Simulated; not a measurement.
# Pb4Te2O10, PBE: a self-consistent calculation at fixed positions

Program: an electronic-structure code (development build), plane waves with its own PAW datasets. The cell is a slab in vacuum. It was generated, and needn't be a real material.

## Input

Lengths are in Å, energies in eV and positions fractional. Keys for the starting density, mixing and convergence are left out.

```yaml
crystal:
  lattice:
    - [7.108008, 0.0, 0.0]
    - [1.033174, 7.006562, 0.0]
    - [0.0, 0.0, 15.076813]
  atoms:
    - { symbol: Pb, position: [0.30413, 0.297654, 0.079157] }
    - { symbol: Pb, position: [0.014623, 0.595988, 0.222967] }
    - { symbol: Pb, position: [0.448813, 0.813872, 0.169272] }
    - { symbol: Pb, position: [0.731454, 0.487745, 0.034951] }
    - { symbol: Te, position: [0.564253, 0.364113, 0.276297] }
    - { symbol: Te, position: [0.871516, 0.067591, 0.134818] }
    - { symbol: O, position: [0.378494, 0.191188, 0.249548] }
    - { symbol: O, position: [0.735727, 0.845376, 0.152299] }
    - { symbol: O, position: [0.369356, 0.874448, 0.032324] }
    - { symbol: O, position: [0.935758, 0.290966, 0.092995] }
    - { symbol: O, position: [0.794318, 0.170125, 0.241097] }
    - { symbol: O, position: [0.927582, 0.945669, 0.029679] }
    - { symbol: O, position: [0.650435, 0.132178, 0.071943] }
    - { symbol: O, position: [0.194575, 0.619185, 0.095676] }
    - { symbol: O, position: [0.07094, 0.963101, 0.186996] }
    - { symbol: O, position: [0.562227, 0.487413, 0.17252] }
kpoints:
  mp_grid: { grid: [3, 3, 1], shift: [0.5, 0.5, 0.0] }
magnetization:
  spin_polarized: false
scf:
  occupations: { method: fermi_dirac }
  lower_state_search: "off"
hamiltonian:
  pseudopotentials: { kind: paw }
  xc: pbe
basis:
  ecutwfc: 420
```

## Result

- Free energy: -67240.6687 eV per cell, -4202.5418 eV per atom (its zero depends on the PAW datasets)
- Energy extrapolated to zero smearing: -67240.5140 eV per cell
- Valence electrons: 148
- k-points at the start of the run: 5
- Spin: not polarised

Electrons near each atom are the smooth valence density's integral over a sphere (radii in Å: Pb 1.40, Te 1.40, O 0.95). The spheres may overlap, only waves up to 11 Å⁻¹ are summed, and the values aren't ionic charges.

| Atom | Electrons |
|---|---|
| Pb 1 | 11.80 |
| Pb 2 | 11.79 |
| Pb 3 | 12.07 |
| Pb 4 | 11.93 |
| Te 5 | 14.60 |
| Te 6 | 16.66 |
| O 7 | 5.53 |
| O 8 | 5.70 |
| O 9 | 5.35 |
| O 10 | 5.86 |
| O 11 | 5.82 |
| O 12 | 5.59 |
| O 13 | 5.69 |
| O 14 | 5.45 |
| O 15 | 5.85 |
| O 16 | 5.82 |

Long-wave Fourier components of the smooth valence density, as the integral over the cell of the density times exp(-iG·r), in electrons:

| h k l | d, Å | Re | Im |
|---|---|---|---|
| 0 0 1 | 15.077 | 77.7 | -101 |
| 0 0 2 | 7.538 | -17.6 | -74.4 |
| 1 0 0 | 7.032 | -6.09 | 17.9 |
| 0 1 0 | 7.007 | -0.92 | -15.2 |
| 1 0 1 | 6.373 | 14.8 | 14.7 |
| 1 0 -1 | 6.373 | -7.57 | 2.94 |
| 0 1 1 | 6.354 | -5.42 | -1.47 |
| 0 1 -1 | 6.354 | 16.7 | -3.94 |
| 1 1 0 | 5.370 | 22.0 | 9.09 |
| 1 0 2 | 5.142 | 11.9 | -8.37 |
| 1 0 -2 | 5.142 | 0.05 | 5.53 |
| 0 1 2 | 5.132 | 4.88 | -8.86 |
| 0 1 -2 | 5.132 | 2.23 | 13.3 |
| 1 1 1 | 5.059 | 20.0 | -19.2 |

This state isn't known to be the ground state.
